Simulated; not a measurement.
# K, PBE: a self-consistent calculation at fixed positions

Program: an electronic-structure code (development build), plane waves with its own PAW datasets. The system is an isolated atom, molecule or cluster in a periodic box.

## Input

Lengths are in Å, energies in eV and positions fractional. Keys for the starting density, mixing and convergence are left out.

```yaml
crystal:
  lattice:
    - [7.971475, 0.0, 0.0]
    - [0.0, 9.1116, 0.0]
    - [0.0, 0.0, 5.554064]
  atoms:
    - { symbol: K, position: [0.527135, 0.865117, 0.96456] }
kpoints:
  mp_grid: { grid: [1, 1, 1], shift: [0.0, 0.0, 0.0] }
magnetization:
  spin_polarized: false
scf:
  occupations: { method: fermi_dirac }
  lower_state_search: "off"
hamiltonian:
  pseudopotentials: { kind: paw }
  xc: pbe
basis:
  ecutwfc: 420
```

## Result

- Free energy: -1537.5469 eV per cell, -1537.5469 eV per atom (its zero depends on the PAW datasets)
- Energy extrapolated to zero smearing: -1537.4776 eV per cell
- Valence electrons: 9
- k-points at the start of the run: 1
- Spin: not polarised

Electrons near each atom are the smooth valence density's integral over a sphere (radii in Å: K 1.40). The spheres may overlap, only waves up to 11 Å⁻¹ are summed, and the values aren't ionic charges.

| Atom | Electrons |
|---|---|
| K 1 | 7.78 |

Long-wave Fourier components of the smooth valence density, as its integral over the cell times exp(-iG·r), in electrons:

| h k l | d, Å | Re | Im |
|---|---|---|---|
| 0 1 0 | 9.112 | 5.38 | 6.09 |
| 1 0 0 | 7.971 | -7.75 | 1.33 |
| 1 1 0 | 6.000 | -5.71 | -4.59 |
| 1 -1 0 | 6.000 | -3.85 | 6.24 |
| 0 0 1 | 5.554 | 6.81 | 1.54 |
| 0 1 1 | 4.742 | 3.18 | 5.81 |
| 0 1 -1 | 4.742 | 5.38 | 3.88 |
| 1 0 1 | 4.557 | -6.51 | -0.34 |
| 1 0 -1 | 4.557 | -6.02 | 2.50 |
| 0 2 0 | 4.556 | -0.82 | 6.60 |
| 1 1 1 | 4.076 | -3.86 | -4.86 |
| 1 1 -1 | 4.076 | -5.57 | -2.72 |
| 1 -1 1 | 4.076 | -4.35 | 4.43 |
| 1 -1 -1 | 4.076 | -2.01 | 5.87 |

This state isn't known to be the ground state.
